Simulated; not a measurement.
# Br4Be2I2Tl, r2SCAN: a self-consistent calculation at fixed positions

Program: an electronic-structure code (development build), plane waves with its own PAW datasets. The cell is a known structure type with other elements put in, at an estimated volume. It was generated, and needn't be a real material.

## Input

Lengths are in Å, energies in eV and positions fractional. Keys for the starting density, mixing and convergence are left out.

```yaml
crystal:
  lattice:
    - [-3.937862, 3.937862, 4.224894]
    - [3.937862, -3.937862, 4.224894]
    - [3.937862, 3.937862, -4.224894]
  atoms:
    - { symbol: Br, position: [0.2043, 0.2043, 0.4086] }
    - { symbol: Br, position: [0.2043, 0.7957, 0.0] }
    - { symbol: Br, position: [0.7957, 0.7957, 0.5914] }
    - { symbol: Br, position: [0.7957, 0.2043, 0.0] }
    - { symbol: Be, position: [0.25, 0.75, 0.5] }
    - { symbol: Be, position: [0.75, 0.25, 0.5] }
    - { symbol: I, position: [0.3473, 0.3473, 0.0] }
    - { symbol: I, position: [0.6527, 0.6527, 0.0] }
    - { symbol: Tl, position: [0.0, 0.0, 0.0] }
kpoints:
  mp_grid: { grid: [3, 3, 3], shift: [0.0, 0.0, 0.0] }
magnetization:
  spin_polarized: false
scf:
  occupations: { method: fermi_dirac }
  lower_state_search: "off"
hamiltonian:
  pseudopotentials: { kind: paw }
  xc: r2scan
basis:
  ecutwfc: 500
```

## Result

- Free energy: -37862.5496 eV per cell, -4206.9500 eV per atom (its zero depends on the PAW datasets)
- Energy extrapolated to zero smearing: -37862.4604 eV per cell
- Valence electrons: 79
- k-points at the start of the run: 6
- Spin: not polarised

Electrons near each atom are the smooth valence density's integral over a sphere (radii in Å: Br 1.40, Be 1.31, I 1.40, Tl 1.40). The spheres may overlap, only waves up to 11 Å⁻¹ are summed, and the values aren't ionic charges.

| Atom | Electrons |
|---|---|
| Br 1 | 6.31 |
| Br 2 | 6.31 |
| Br 3 | 6.31 |
| Br 4 | 6.31 |
| Be 5 | 0.90 |
| Be 6 | 0.90 |
| I 7 | 15.16 |
| I 8 | 15.16 |
| Tl 9 | 12.14 |

Long-wave Fourier components of the smooth valence density, as its integral over the cell times exp(-iG·r), in electrons:

| h k l | d, Å | Re | Im |
|---|---|---|---|
| 0 1 0 | 5.761 | 0.24 | 0.00 |
| 0 1 -1 | 5.761 | 0.24 | 0.00 |
| 1 0 0 | 5.761 | 0.24 | 0.00 |
| 1 0 -1 | 5.761 | 0.24 | 0.00 |
| 0 0 1 | 5.569 | 38.3 | 0.00 |
| 1 -1 0 | 5.569 | 38.3 | 0.00 |
| 1 1 -1 | 4.225 | 16.7 | 0.00 |
| 1 -1 1 | 3.938 | 20.2 | 0.00 |
| 1 -1 -1 | 3.938 | 20.2 | 0.00 |
| 0 2 -1 | 3.366 | 2.07 | 0.00 |
| 1 1 0 | 3.366 | 2.07 | 0.00 |
| 1 1 -2 | 3.366 | 2.07 | 0.00 |
| 2 0 -1 | 3.366 | 2.07 | 0.00 |
| 0 1 1 | 3.251 | -8.09 | 0.00 |

This state isn't known to be the ground state.
